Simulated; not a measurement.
# P2S7Hg2, PBE: a self-consistent calculation at fixed positions

Program: an electronic-structure code (development build), plane waves with its own PAW datasets. The cell is a crystal's, with a point defect. It was generated, and needn't be a real material. It carries a charge of +1 e.

## Input

Lengths are in Å, energies in eV and positions fractional. Keys for the starting density, mixing and convergence are left out.

```yaml
crystal:
  lattice:
    - [0.018699, 5.57086, 0.005601]
    - [5.250328, -2.767962, -0.024062]
    - [1.909088, -0.001352, -7.630283]
  atoms:
    - { symbol: P, position: [0.789907, 0.051963, 0.761897] }
    - { symbol: S, position: [0.722312, 0.94391, 0.239001] }
    - { symbol: S, position: [0.623145, 0.519208, 0.63924] }
    - { symbol: S, position: [0.110799, 0.484598, 0.353783] }
    - { symbol: P, position: [0.927159, 0.821592, 0.706629] }
    - { symbol: S, position: [0.090385, 0.170243, 0.295793] }
    - { symbol: Hg, position: [0.202157, 0.419716, 0.812141] }
    - { symbol: Hg, position: [0.787894, 0.575054, 0.193276] }
    - { symbol: S, position: [0.12165, 0.753097, 0.895604] }
    - { symbol: S, position: [0.386309, 0.261187, 0.11161] }
    - { symbol: S, position: [0.215249, 0.998302, 0.503676] }
kpoints:
  mp_grid: { grid: [4, 4, 3], shift: [0.0, 0.5, 0.5] }
magnetization:
  spin_polarized: true
scf:
  occupations: { method: cold, width: 0.0193 }
hamiltonian:
  pseudopotentials: { kind: paw }
  xc: pbe
total_charge: 1
basis:
  ecutwfc: 420
```

## Result

- Free energy: -35456.3814 eV per cell, -3223.3074 eV per atom (its zero depends on the PAW datasets)
- Energy extrapolated to zero smearing: -35456.3814 eV per cell
- Valence electrons: 91
- k-points at the start of the run: 24
- Spin: collinear
- Total spin moment of the cell: about -1.0 μB

Electrons near each atom are the smooth valence density's integral over a sphere (radii in Å: P 1.39, S 1.32, Hg 1.40). The spheres may overlap, only waves up to 11 Å⁻¹ are summed, and the values aren't ionic charges. The spin moments are the program's own, from other spheres that don't overlap.

| Atom | Electrons | Spin moment, μB |
|---|---|---|
| P 1 | 4.64 | -0.22 |
| S 2 | 5.41 | -0.01 |
| S 3 | 5.48 | -0.04 |
| S 4 | 5.49 | -0.02 |
| P 5 | 6.15 | -0.01 |
| S 6 | 6.30 | -0.01 |
| Hg 7 | 18.69 | -0.02 |
| Hg 8 | 18.70 | 0.00 |
| S 9 | 5.61 | -0.03 |
| S 10 | 5.53 | -0.01 |
| S 11 | 5.66 | -0.02 |

Long-wave Fourier components of the smooth valence density, as the integral over the cell of the density times exp(-iG·r), in electrons:

| h k l | d, Å | Re | Im |
|---|---|---|---|
| 0 0 1 | 7.622 | 7.85 | -2.17 |
| 0 1 0 | 5.097 | -23.1 | -0.62 |
| 1 0 0 | 4.903 | 16.3 | -2.68 |
| 1 -1 0 | 4.874 | 15.3 | -2.24 |
| 0 1 1 | 4.822 | -5.52 | -0.72 |
| 1 0 1 | 4.362 | 22.4 | 0.52 |
| 1 -1 -1 | 4.349 | 19.6 | 1.31 |
| 1 0 -1 | 3.920 | -20.2 | -1.09 |
| 1 -1 1 | 3.900 | -19.3 | -0.85 |
| 0 1 -1 | 3.824 | -13.7 | 0.44 |
| 0 0 2 | 3.811 | -29.1 | 0.89 |
| 0 1 2 | 3.493 | 21.4 | 0.53 |
| 1 0 2 | 3.195 | 14.2 | 1.00 |
| 1 -1 -2 | 3.194 | 15.0 | -0.24 |

This state isn't known to be the ground state.
